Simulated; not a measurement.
# Li4Fe2Si2O8, PBE: a self-consistent calculation at fixed positions

Program: an electronic-structure code (development build), plane waves with its own PAW datasets. The cell matches entry 7021867 of the Crystallography Open Database, at 1.018 times its volume per atom.

## Input

Lengths are in Å, energies in eV and positions fractional. Keys for the starting density, mixing and convergence are left out.

```yaml
crystal:
  lattice:
    - [6.314084, 0.0, 0.0]
    - [0.0, 5.382478, 0.0]
    - [0.0, 0.0, 5.000993]
  atoms:
    - { symbol: Li, position: [0.24615, 0.33081, 0.00692] }
    - { symbol: Li, position: [0.25385, 0.66919, 0.50692] }
    - { symbol: Li, position: [0.75385, 0.33081, 0.00692] }
    - { symbol: Li, position: [0.74615, 0.66919, 0.50692] }
    - { symbol: Fe, position: [0.5, 0.82806, 0.99801] }
    - { symbol: Fe, position: [0.0, 0.17194, 0.49801] }
    - { symbol: Si, position: [0.0, 0.83175, 0.00943] }
    - { symbol: Si, position: [0.5, 0.16825, 0.50943] }
    - { symbol: O, position: [0.21837, 0.68523, 0.89528] }
    - { symbol: O, position: [0.28163, 0.31477, 0.39528] }
    - { symbol: O, position: [0.78163, 0.68523, 0.89528] }
    - { symbol: O, position: [0.71837, 0.31477, 0.39528] }
    - { symbol: O, position: [0.0, 0.12537, 0.92156] }
    - { symbol: O, position: [0.5, 0.87463, 0.42156] }
    - { symbol: O, position: [0.5, 0.17326, 0.84733] }
    - { symbol: O, position: [0.0, 0.82674, 0.34733] }
kpoints:
  mp_grid: { grid: [3, 4, 4], shift: [0.0, 0.5, 0.5] }
magnetization:
  spin_polarized: false
scf:
  occupations: { method: fermi_dirac }
  lower_state_search: "off"
hamiltonian:
  pseudopotentials: { kind: paw }
  xc: pbe
basis:
  ecutwfc: 420
```

## Result

- Free energy: -15600.4197 eV per cell, -975.0262 eV per atom (its zero depends on the PAW datasets)
- Energy extrapolated to zero smearing: -15600.1299 eV per cell
- Valence electrons: 100
- k-points at the start of the run: 8
- Spin: not polarised

Electrons near each atom are the smooth valence density's integral over a sphere (radii in Å: Li 1.40, Fe 1.40, Si 1.40, O 0.95). The spheres may overlap, only waves up to 11 Å⁻¹ are summed, and the values aren't ionic charges.

| Atom | Electrons |
|---|---|
| Li 1 | 3.62 |
| Li 2 | 3.62 |
| Li 3 | 3.62 |
| Li 4 | 3.62 |
| Fe 5 | 15.64 |
| Fe 6 | 15.64 |
| Si 7 | 6.52 |
| Si 8 | 6.52 |
| O 9 | 5.79 |
| O 10 | 5.79 |
| O 11 | 5.79 |
| O 12 | 5.79 |
| O 13 | 5.80 |
| O 14 | 5.80 |
| O 15 | 5.78 |
| O 16 | 5.78 |

Long-wave Fourier components of the smooth valence density, as its integral over the cell times exp(-iG·r), in electrons:

| h k l | d, Å | Re | Im |
|---|---|---|---|
| 0 1 0 | 5.383 | 15.3 | 0.00 |
| 1 1 0 | 4.096 | 0.00 | -14.4 |
| 1 -1 0 | 4.096 | 0.00 | 14.4 |
| 1 0 1 | 3.920 | -15.7 | -1.61 |
| 1 0 -1 | 3.920 | -15.7 | 1.61 |
| 0 1 1 | 3.664 | -1.05 | 20.5 |
| 0 1 -1 | 3.664 | 1.05 | 20.5 |
| 1 1 1 | 3.169 | -7.91 | -1.50 |
| 1 1 -1 | 3.169 | -7.91 | 1.50 |
| 1 -1 1 | 3.169 | -7.91 | -1.50 |
| 1 -1 -1 | 3.169 | -7.91 | 1.50 |
| 2 0 0 | 3.157 | 19.0 | 0.00 |
| 2 1 0 | 2.723 | 30.5 | 0.00 |
| 2 -1 0 | 2.723 | 30.5 | 0.00 |

This state isn't known to be the ground state.
